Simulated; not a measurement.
# Au3In3Nd3, r2SCAN +U: a self-consistent calculation at fixed positions

Program: an electronic-structure code (development build), plane waves with its own PAW datasets. The cell matches entry 1510191 of the Crystallography Open Database, at 0.991 times its volume per atom.

## Input

Lengths are in Å, energies in eV and positions fractional. Keys for the starting density, mixing and convergence are left out.

```yaml
crystal:
  lattice:
    - [7.69440563, 0.0, 0.0]
    - [-3.84720281, 6.66355065, 0.0]
    - [0.0, 0.0, 4.11086006]
  atoms:
    - { symbol: Au, position: [0.0, 0.0, 0.5] }
    - { symbol: Au, position: [0.3333, 0.6667, 0.0] }
    - { symbol: Au, position: [0.6667, 0.3333, 0.0] }
    - { symbol: In, position: [0.245, 0.0, 0.0] }
    - { symbol: In, position: [0.755, 0.755, 0.0] }
    - { symbol: In, position: [0.0, 0.245, 0.0] }
    - { symbol: Nd, position: [0.585, 0.0, 0.5], spin: 3.0 }
    - { symbol: Nd, position: [0.415, 0.415, 0.5], spin: 3.0 }
    - { symbol: Nd, position: [0.0, 0.585, 0.5], spin: 3.0 }
kpoints:
  mp_grid: { grid: [3, 3, 5], shift: [0.0, 0.0, 0.0] }
magnetization:
  spin_polarized: true
scf:
  occupations: { method: fermi_dirac }
hamiltonian:
  pseudopotentials: { kind: paw }
  xc: r2scan
  hubbard:
    projectors: all-electron-ortho-atomic
    sites: [{ species: Nd, l: f, u: 5.35, j: 0.49 }]
basis:
  ecutwfc: 500
```

## Result

- Free energy: -78370.1737 eV per cell, -8707.7971 eV per atom (its zero depends on the PAW datasets)
- Energy extrapolated to zero smearing: -78370.1084 eV per cell
- Valence electrons: 138
- k-points at the start of the run: 23 (the crystal's symmetry wasn't imposed)
- Spin: collinear
- Total spin moment of the cell: about 9.7 μB

Electrons near each atom are the smooth valence density's integral over a sphere (radii in Å: Au 1.40, In 1.40, Nd 1.40). The spheres may overlap, only waves up to 11 Å⁻¹ are summed, and the values aren't ionic charges. The spin moments are the program's own, from other spheres that don't overlap.

| Atom | Electrons | Spin moment, μB |
|---|---|---|
| Au 1 | 18.06 | -0.01 |
| Au 2 | 17.99 | 0.00 |
| Au 3 | 17.99 | 0.00 |
| In 4 | 11.58 | -0.01 |
| In 5 | 11.58 | -0.01 |
| In 6 | 11.58 | -0.01 |
| Nd 7 | 11.44 | 3.07 |
| Nd 8 | 11.44 | 3.07 |
| Nd 9 | 11.44 | 3.07 |

Long-wave Fourier components of the smooth valence density, as its integral over the cell times exp(-iG·r), in electrons:

| h k l | d, Å | Re | Im |
|---|---|---|---|
| 1 0 0 | 6.664 | 3.76 | 0.00 |
| 1 -1 0 | 6.664 | 3.74 | 0.00 |
| 0 1 0 | 6.664 | 3.76 | 0.00 |
| 0 0 1 | 4.111 | 16.4 | 0.00 |
| 2 -1 0 | 3.847 | 23.2 | 1.74 |
| 1 1 0 | 3.847 | 23.2 | -1.74 |
| 1 -2 0 | 3.847 | 23.2 | -1.74 |
| 1 0 1 | 3.499 | -11.9 | 0.00 |
| 1 0 -1 | 3.499 | -11.9 | 0.00 |
| 1 -1 1 | 3.499 | -11.9 | 0.00 |
| 1 -1 -1 | 3.499 | -11.9 | 0.00 |
| 0 1 1 | 3.499 | -11.9 | 0.00 |
| 0 1 -1 | 3.499 | -11.9 | 0.00 |
| 2 0 0 | 3.332 | 6.00 | 0.00 |

This state isn't known to be the ground state. An open f shell has many self-consistent states, and a run often ends in a higher one.
